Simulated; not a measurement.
# Cl10Nb2, PBE: a self-consistent calculation at fixed positions

Program: an electronic-structure code (development build), plane waves with its own PAW datasets. The cell is a known structure type with other elements put in, then strained and with its atoms displaced. It was generated, and needn't be a real material.

## Input

Lengths are in Å, energies in eV and positions fractional. Keys for the starting density, mixing and convergence are left out.

```yaml
crystal:
  lattice:
    - [6.486392, 0.065572, -0.019358]
    - [-2.797428, 8.519042, -0.046944]
    - [-2.655247, -1.098671, 5.374263]
  atoms:
    - { symbol: Cl, position: [0.406193, 0.14875, 0.895706] }
    - { symbol: Cl, position: [0.59161, 0.839885, 0.124707] }
    - { symbol: Cl, position: [0.17028, 0.447143, 0.891707] }
    - { symbol: Cl, position: [0.81895, 0.559326, 0.086225] }
    - { symbol: Cl, position: [0.999437, 0.242072, 0.302726] }
    - { symbol: Cl, position: [0.996945, 0.743499, 0.675087] }
    - { symbol: Nb, position: [0.216347, 0.226796, 0.105094] }
    - { symbol: Nb, position: [0.79497, 0.780815, 0.887841] }
    - { symbol: Cl, position: [0.202961, 0.95413, 0.248481] }
    - { symbol: Cl, position: [0.805607, 0.045979, 0.745352] }
    - { symbol: Cl, position: [0.578247, 0.325112, 0.450186] }
    - { symbol: Cl, position: [0.402253, 0.666026, 0.538583] }
kpoints:
  mp_grid: { grid: [4, 2, 4], shift: [0.5, 0.5, 0.5] }
magnetization:
  spin_polarized: false
scf:
  occupations: { method: fermi_dirac }
  lower_state_search: "off"
hamiltonian:
  pseudopotentials: { kind: paw }
  xc: pbe
basis:
  ecutwfc: 420
```

## Result

- Free energy: -19913.7271 eV per cell, -1659.4773 eV per atom (its zero depends on the PAW datasets)
- Energy extrapolated to zero smearing: -19913.7269 eV per cell
- Valence electrons: 96
- k-points at the start of the run: 16
- Spin: not polarised

Electrons near each atom are the smooth valence density's integral over a sphere (radii in Å: Cl 1.28, Nb 1.40). The spheres may overlap, only waves up to 11 Å⁻¹ are summed, and the values aren't ionic charges.

| Atom | Electrons |
|---|---|
| Cl 1 | 6.21 |
| Cl 2 | 6.17 |
| Cl 3 | 6.15 |
| Cl 4 | 6.17 |
| Cl 5 | 6.25 |
| Cl 6 | 6.21 |
| Nb 7 | 11.37 |
| Nb 8 | 11.19 |
| Cl 9 | 6.22 |
| Cl 10 | 6.23 |
| Cl 11 | 6.25 |
| Cl 12 | 6.19 |

Long-wave Fourier components of the smooth valence density, as its integral over the cell times exp(-iG·r), in electrons:

| h k l | d, Å | Re | Im |
|---|---|---|---|
| 0 1 0 | 8.371 | 5.34 | 0.28 |
| 1 -1 0 | 5.557 | 18.9 | -0.27 |
| 1 0 0 | 5.442 | 5.76 | -0.66 |
| 0 0 1 | 5.359 | 18.1 | -0.28 |
| 1 0 -1 | 5.269 | 16.9 | -1.70 |
| 0 1 -1 | 4.995 | 17.2 | -0.08 |
| 1 -1 -1 | 4.786 | 15.8 | -0.26 |
| 1 1 -1 | 4.191 | -6.94 | -0.74 |
| 0 2 0 | 4.185 | -19.4 | -0.95 |
| 0 1 1 | 4.149 | -8.78 | -1.42 |
| 1 -2 0 | 4.098 | 3.85 | 0.22 |
| 1 1 0 | 3.962 | -17.6 | 0.99 |
| 0 2 -1 | 3.679 | -6.12 | -1.24 |
| 1 -2 -1 | 3.539 | -10.0 | -0.47 |

This state isn't known to be the ground state.
